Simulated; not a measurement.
# Rh2Si6Y2, a composed functional: a self-consistent calculation at fixed positions

Program: an electronic-structure code (development build), plane waves with its own PAW datasets. The cell is a known structure type with other elements put in, at an estimated volume. It was generated, and needn't be a real material.

## Input

Lengths are in Å, energies in eV and positions fractional. Keys for the starting density, mixing and convergence are left out.

```yaml
crystal:
  lattice:
    - [-4.08006616, 0.0, 0.0]
    - [0.0, -4.01596528, 0.0]
    - [0.0, 2.00798264, 10.66209775]
  atoms:
    - { symbol: Rh, position: [0.5, 0.6141, 0.2282] }
    - { symbol: Si, position: [0.0, 0.5621, 0.1242] }
    - { symbol: "Y", position: [0.0, 0.1664, 0.3328] }
    - { symbol: Si, position: [0.5, 0.0585, 0.117] }
    - { symbol: Si, position: [0.5, 0.2855, 0.571] }
    - { symbol: Rh, position: [0.5, 0.3935, 0.787] }
    - { symbol: Si, position: [0.5, 0.724, 0.448] }
    - { symbol: "Y", position: [0.0, 0.8275, 0.655] }
    - { symbol: Si, position: [0.0, 0.4457, 0.8914] }
    - { symbol: Si, position: [0.5, 0.9398, 0.8796] }
kpoints:
  mp_grid: { grid: [5, 5, 2], shift: [0.0, 0.0, 0.0] }
magnetization:
  spin_polarized: false
scf:
  occupations: { method: fermi_dirac }
  lower_state_search: "off"
hamiltonian:
  pseudopotentials: { kind: paw }
  xc:
    exchange: { pbe: { weight: 1.0, kappa: 0.883, mu: 0.1359 } }
    correlation: pbesol
basis:
  ecutwfc: 420
```

## Result

- Free energy: -24056.9280 eV per cell, -2405.6928 eV per atom (its zero depends on the PAW datasets)
- Energy extrapolated to zero smearing: -24056.8552 eV per cell
- Valence electrons: 80
- k-points at the start of the run: 18
- Spin: not polarised

Electrons near each atom are the smooth valence density's integral over a sphere (radii in Å: Rh 1.40, Si 1.40, Y 1.40). The spheres may overlap, only waves up to 11 Å⁻¹ are summed, and the values aren't ionic charges.

| Atom | Electrons |
|---|---|
| Rh 1 | 16.90 |
| Si 2 | 3.62 |
| Y 3 | 8.94 |
| Si 4 | 3.54 |
| Si 5 | 3.67 |
| Rh 6 | 16.99 |
| Si 7 | 3.63 |
| Y 8 | 8.95 |
| Si 9 | 3.54 |
| Si 10 | 3.74 |

Long-wave Fourier components of the smooth valence density, as its integral over the cell times exp(-iG·r), in electrons:

| h k l | d, Å | Re | Im |
|---|---|---|---|
| 0 0 1 | 10.662 | -0.83 | -0.52 |
| 0 0 2 | 5.331 | -29.5 | 1.49 |
| 1 0 0 | 4.080 | -16.2 | 0.00 |
| 0 1 0 | 3.947 | -14.0 | 0.75 |
| 0 1 -1 | 3.947 | -14.0 | -0.75 |
| 1 0 1 | 3.811 | -8.35 | -0.43 |
| 1 0 -1 | 3.811 | -8.35 | 0.43 |
| 0 0 3 | 3.554 | -5.22 | 3.73 |
| 0 1 1 | 3.497 | 1.03 | -1.59 |
| 0 1 -2 | 3.497 | 1.03 | 1.59 |
| 1 0 2 | 3.240 | 14.4 | -2.26 |
| 1 0 -2 | 3.240 | 14.4 | 2.26 |
| 0 1 2 | 2.924 | 23.8 | -1.62 |
| 0 1 -3 | 2.924 | 23.8 | 1.63 |

This state isn't known to be the ground state.
